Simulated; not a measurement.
# SmBPd3, r2SCAN: a self-consistent calculation at fixed positions

Program: an electronic-structure code (development build), plane waves with its own PAW datasets. The cell matches entry 1511297 of the Crystallography Open Database, at 1.013 times its volume per atom.

## Input

Lengths are in Å, energies in eV and positions fractional. Keys for the starting density, mixing and convergence are left out.

```yaml
crystal:
  lattice:
    - [4.174186, 0.0, 0.0]
    - [0.0, 4.174186, 0.0]
    - [0.0, 0.0, 4.174186]
  atoms:
    - { symbol: Sm, position: [0.0, 0.0, 0.0] }
    - { symbol: B, position: [0.5, 0.5, 0.5] }
    - { symbol: Pd, position: [0.0, 0.5, 0.5] }
    - { symbol: Pd, position: [0.5, 0.0, 0.5] }
    - { symbol: Pd, position: [0.5, 0.5, 0.0] }
kpoints:
  mp_grid: { grid: [4, 4, 4], shift: [0.5, 0.5, 0.5] }
magnetization:
  spin_polarized: false
scf:
  occupations: { method: gaussian, width: 0.1178 }
  lower_state_search: standard
hamiltonian:
  pseudopotentials: { kind: paw }
  xc: r2scan
basis:
  ecutwfc: 500
```

## Result

- Free energy: -29369.3075 eV per cell, -5873.8615 eV per atom (its zero depends on the PAW datasets)
- Energy extrapolated to zero smearing: -29369.2817 eV per cell
- Valence electrons: 73
- k-points at the start of the run: 32 (the crystal's symmetry wasn't imposed)
- Spin: not polarised

Electrons near each atom are the smooth valence density's integral over a sphere (radii in Å: Sm 1.40, B 1.15, Pd 1.40). The spheres may overlap, only waves up to 11 Å⁻¹ are summed, and the values aren't ionic charges.

| Atom | Electrons |
|---|---|
| Sm 1 | 13.86 |
| B 2 | 3.38 |
| Pd 3 | 17.68 |
| Pd 4 | 17.68 |
| Pd 5 | 17.68 |

Long-wave Fourier components of the smooth valence density, as its integral over the cell times exp(-iG·r), in electrons:

| h k l | d, Å | Re | Im |
|---|---|---|---|
| 0 0 1 | 4.174 | -4.98 | 0.00 |
| 0 1 0 | 4.174 | -4.98 | 0.00 |
| 1 0 0 | 4.174 | -4.98 | 0.00 |
| 0 1 1 | 2.952 | -1.67 | 0.00 |
| 0 1 -1 | 2.952 | -1.67 | 0.00 |
| 1 0 1 | 2.952 | -1.67 | 0.00 |
| 1 0 -1 | 2.952 | -1.67 | 0.00 |
| 1 1 0 | 2.952 | -1.67 | 0.00 |
| 1 -1 0 | 2.952 | -1.67 | 0.00 |
| 1 1 1 | 2.410 | 34.3 | 0.00 |
| 1 1 -1 | 2.410 | 34.3 | 0.00 |
| 1 -1 1 | 2.410 | 34.3 | 0.00 |
| 1 -1 -1 | 2.410 | 34.3 | 0.00 |
| 0 0 2 | 2.087 | 29.6 | 0.00 |

This state isn't known to be the ground state.
